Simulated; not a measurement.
# N2Ag2O6, a composed functional: a self-consistent calculation at fixed positions

Program: an electronic-structure code (development build), plane waves with its own PAW datasets. The cell is strained, with displaced atoms. It was generated, and needn't be a real material.

## Input

Lengths are in Å, energies in eV and positions fractional. Keys for the starting density, mixing and convergence are left out.

```yaml
crystal:
  lattice:
    - [2.566722, 4.399127, -0.006629]
    - [-2.50481, 4.363382, -0.035191]
    - [-2.494856, 1.416681, 5.378587]
  atoms:
    - { symbol: "N", position: [0.225282, 0.54694, 0.694694] }
    - { symbol: "N", position: [0.718887, 0.563261, 0.181836] }
    - { symbol: Ag, position: [0.984377, 0.004084, 0.006336] }
    - { symbol: Ag, position: [0.442443, 0.044843, 0.48386] }
    - { symbol: O, position: [0.479098, 0.457719, 0.676909] }
    - { symbol: O, position: [0.047008, 0.846316, 0.657538] }
    - { symbol: O, position: [0.137837, 0.385465, 0.640858] }
    - { symbol: O, position: [0.487011, 0.48769, 0.183147] }
    - { symbol: O, position: [0.646686, 0.852389, 0.154413] }
    - { symbol: O, position: [0.978567, 0.366239, 0.145492] }
kpoints:
  mp_grid: { grid: [4, 5, 4], shift: [0.0, 0.0, 0.5] }
magnetization:
  spin_polarized: false
scf:
  occupations: { method: fermi_dirac, width: 0.0734 }
  lower_state_search: "off"
hamiltonian:
  pseudopotentials: { kind: paw }
  xc: { exchange: { b88: 0.61, slater: 0.39 }, correlation: pbe }
basis:
  ecutwfc: 420
```

## Result

- Free energy: -19162.4655 eV per cell, -1916.2466 eV per atom (its zero depends on the PAW datasets)
- Energy extrapolated to zero smearing: -19162.4655 eV per cell
- Valence electrons: 84
- k-points at the start of the run: 40
- Spin: not polarised

Electrons near each atom are the smooth valence density's integral over a sphere (radii in Å: N 1.02, Ag 1.40, O 0.95). The spheres may overlap, only waves up to 11 Å⁻¹ are summed, and the values aren't ionic charges.

| Atom | Electrons |
|---|---|
| N 1 | 7.28 |
| N 2 | 6.22 |
| Ag 3 | 17.90 |
| Ag 4 | 17.86 |
| O 5 | 6.21 |
| O 6 | 6.01 |
| O 7 | 6.02 |
| O 8 | 5.67 |
| O 9 | 5.95 |
| O 10 | 5.87 |

Long-wave Fourier components of the smooth valence density, as its integral over the cell times exp(-iG·r), in electrons:

| h k l | d, Å | Re | Im |
|---|---|---|---|
| 0 0 1 | 5.399 | 0.10 | -2.26 |
| 1 0 0 | 4.266 | 0.80 | -5.64 |
| 1 1 0 | 4.239 | 0.61 | 2.40 |
| 0 1 1 | 4.197 | 1.20 | 1.86 |
| 1 0 -1 | 3.869 | 10.6 | 8.02 |
| 0 1 0 | 3.864 | 11.2 | -2.72 |
| 1 1 1 | 3.838 | 11.3 | 1.76 |
| 1 0 1 | 2.992 | 33.2 | 19.2 |
| 1 1 -1 | 2.988 | 33.5 | -11.2 |
| 0 1 2 | 2.946 | 34.4 | 7.56 |
| 0 0 2 | 2.700 | 9.13 | -24.1 |
| 0 1 -1 | 2.619 | 0.73 | 5.12 |
| 1 0 -2 | 2.606 | 3.79 | 2.23 |
| 1 1 2 | 2.593 | -1.72 | -3.95 |

This state isn't known to be the ground state.
